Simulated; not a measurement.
# Ir2Ga2B2, r2SCAN: a self-consistent calculation at fixed positions

Program: an electronic-structure code (development build), plane waves with its own PAW datasets. The cell is a known structure type with other elements put in, then strained and with its atoms displaced. It was generated, and needn't be a real material.

## Input

Lengths are in Å, energies in eV and positions fractional. Keys for the starting density, mixing and convergence are left out.

```yaml
crystal:
  lattice:
    - [2.982525, -0.002784, -0.049662]
    - [-0.002784, 2.990225, -0.047159]
    - [-0.125219, -0.118909, 7.435829]
  atoms:
    - { symbol: Ir, position: [0.706404, 0.724308, 0.711037] }
    - { symbol: Ir, position: [0.238301, 0.236796, 0.254803] }
    - { symbol: Ga, position: [0.26847, 0.25165, 0.920236] }
    - { symbol: Ga, position: [0.770869, 0.74027, 0.093031] }
    - { symbol: B, position: [0.723705, 0.719831, 0.393489] }
    - { symbol: B, position: [0.278317, 0.28984, 0.593733] }
kpoints:
  mp_grid: { grid: [6, 6, 3], shift: [0.0, 0.0, 0.0] }
magnetization:
  spin_polarized: false
scf:
  occupations: { method: fermi_dirac }
  lower_state_search: "off"
hamiltonian:
  pseudopotentials: { kind: paw }
  xc: r2scan
basis:
  ecutwfc: 500
```

## Result

- Free energy: -31788.4079 eV per cell, -5298.0680 eV per atom (its zero depends on the PAW datasets)
- Energy extrapolated to zero smearing: -31788.3573 eV per cell
- Valence electrons: 66
- k-points at the start of the run: 56
- Spin: not polarised

Electrons near each atom are the smooth valence density's integral over a sphere (radii in Å: Ir 1.40, Ga 1.40, B 1.15). The spheres may overlap, only waves up to 11 Å⁻¹ are summed, and the values aren't ionic charges.

| Atom | Electrons |
|---|---|
| Ir 1 | 16.47 |
| Ir 2 | 16.62 |
| Ga 3 | 12.88 |
| Ga 4 | 13.26 |
| B 5 | 2.72 |
| B 6 | 2.85 |

Long-wave Fourier components of the smooth valence density, as its integral over the cell times exp(-iG·r), in electrons:

| h k l | d, Å | Re | Im |
|---|---|---|---|
| 0 0 1 | 7.430 | 12.2 | -1.50 |
| 0 0 2 | 3.715 | -11.8 | -5.61 |
| 0 1 0 | 2.989 | -2.05 | -0.12 |
| 1 0 0 | 2.981 | -2.33 | -0.39 |
| 0 1 -1 | 2.804 | 8.13 | -0.26 |
| 1 0 -1 | 2.800 | 8.71 | 2.08 |
| 0 1 1 | 2.743 | -7.39 | -4.25 |
| 1 0 1 | 2.735 | -6.45 | -6.41 |
| 0 0 3 | 2.477 | 5.66 | 2.24 |
| 0 1 -2 | 2.366 | -16.1 | -1.36 |
| 1 0 -2 | 2.364 | -15.0 | 0.55 |
| 0 1 2 | 2.293 | 16.1 | 0.68 |
| 1 0 2 | 2.288 | 16.8 | -0.87 |
| 1 -1 0 | 2.114 | 27.9 | -1.48 |

This state isn't known to be the ground state.
